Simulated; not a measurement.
# Ca4C6Li2H2, a composed functional: a self-consistent calculation at fixed positions

Program: an electronic-structure code (development build), plane waves with its own PAW datasets. The cell matches entry 4103659 of the Crystallography Open Database, at 1.023 times its volume per atom.

## Input

Lengths are in Å, energies in eV and positions fractional. Keys for the starting density, mixing and convergence are left out.

```yaml
crystal:
  lattice:
    - [6.876177, 0.0, 0.0]
    - [0.0, 6.876177, 0.0]
    - [0.0, 0.0, 3.780709]
  atoms:
    - { symbol: Ca, position: [0.18142, 0.68142, 0.5] }
    - { symbol: Ca, position: [0.31858, 0.18142, 0.5] }
    - { symbol: Ca, position: [0.81858, 0.31858, 0.5] }
    - { symbol: Ca, position: [0.68142, 0.81858, 0.5] }
    - { symbol: C, position: [0.63735, 0.13735, 0.0] }
    - { symbol: C, position: [0.86265, 0.63735, 0.0] }
    - { symbol: C, position: [0.36265, 0.86265, 0.0] }
    - { symbol: C, position: [0.13735, 0.36265, 0.0] }
    - { symbol: C, position: [0.0, 0.5, 0.0] }
    - { symbol: C, position: [0.5, 0.0, 0.0] }
    - { symbol: Li, position: [0.0, 0.0, 0.0] }
    - { symbol: Li, position: [0.5, 0.5, 0.0] }
    - { symbol: H, position: [0.0, 0.0, 0.5] }
    - { symbol: H, position: [0.5, 0.5, 0.5] }
kpoints:
  mp_grid: { grid: [3, 3, 5], shift: [0.0, 0.0, 0.5] }
magnetization:
  spin_polarized: false
scf:
  occupations: { method: cold, width: 0.033 }
  lower_state_search: "off"
hamiltonian:
  pseudopotentials: { kind: paw }
  xc: { exchange: r2scan, correlation: pbe }
basis:
  ecutwfc: 500
```

## Result

- Free energy: -9245.3276 eV per cell, -660.3805 eV per atom (its zero depends on the PAW datasets)
- Energy extrapolated to zero smearing: -9245.3276 eV per cell
- Valence electrons: 72
- k-points at the start of the run: 9
- Spin: not polarised

Electrons near each atom are the smooth valence density's integral over a sphere (radii in Å: Ca 1.40, C 1.06, Li 1.40, H 0.66). The spheres may overlap, only waves up to 11 Å⁻¹ are summed, and the values aren't ionic charges.

| Atom | Electrons |
|---|---|
| Ca 1 | 8.49 |
| Ca 2 | 8.49 |
| Ca 3 | 8.49 |
| Ca 4 | 8.49 |
| C 5 | 4.14 |
| C 6 | 4.14 |
| C 7 | 4.14 |
| C 8 | 4.14 |
| C 9 | 4.69 |
| C 10 | 4.69 |
| Li 11 | 2.76 |
| Li 12 | 2.76 |
| H 13 | 0.67 |
| H 14 | 0.67 |

Long-wave Fourier components of the smooth valence density, as its integral over the cell times exp(-iG·r), in electrons:

| h k l | d, Å | Re | Im |
|---|---|---|---|
| 1 1 0 | 4.862 | -10.9 | 0.00 |
| 1 -1 0 | 4.862 | -10.9 | 0.00 |
| 0 0 1 | 3.781 | -6.41 | 0.00 |
| 0 2 0 | 3.438 | -7.39 | 0.00 |
| 2 0 0 | 3.438 | -7.39 | 0.00 |
| 1 2 0 | 3.075 | -8.12 | 0.00 |
| 1 -2 0 | 3.075 | 8.12 | 0.00 |
| 2 1 0 | 3.075 | 8.12 | 0.00 |
| 2 -1 0 | 3.075 | -8.12 | 0.00 |
| 1 1 1 | 2.985 | -2.56 | 0.00 |
| 1 1 -1 | 2.985 | -2.56 | 0.00 |
| 1 -1 1 | 2.985 | -2.56 | 0.00 |
| 1 -1 -1 | 2.985 | -2.56 | 0.00 |
| 0 2 1 | 2.544 | 17.0 | 0.00 |

This state isn't known to be the ground state.
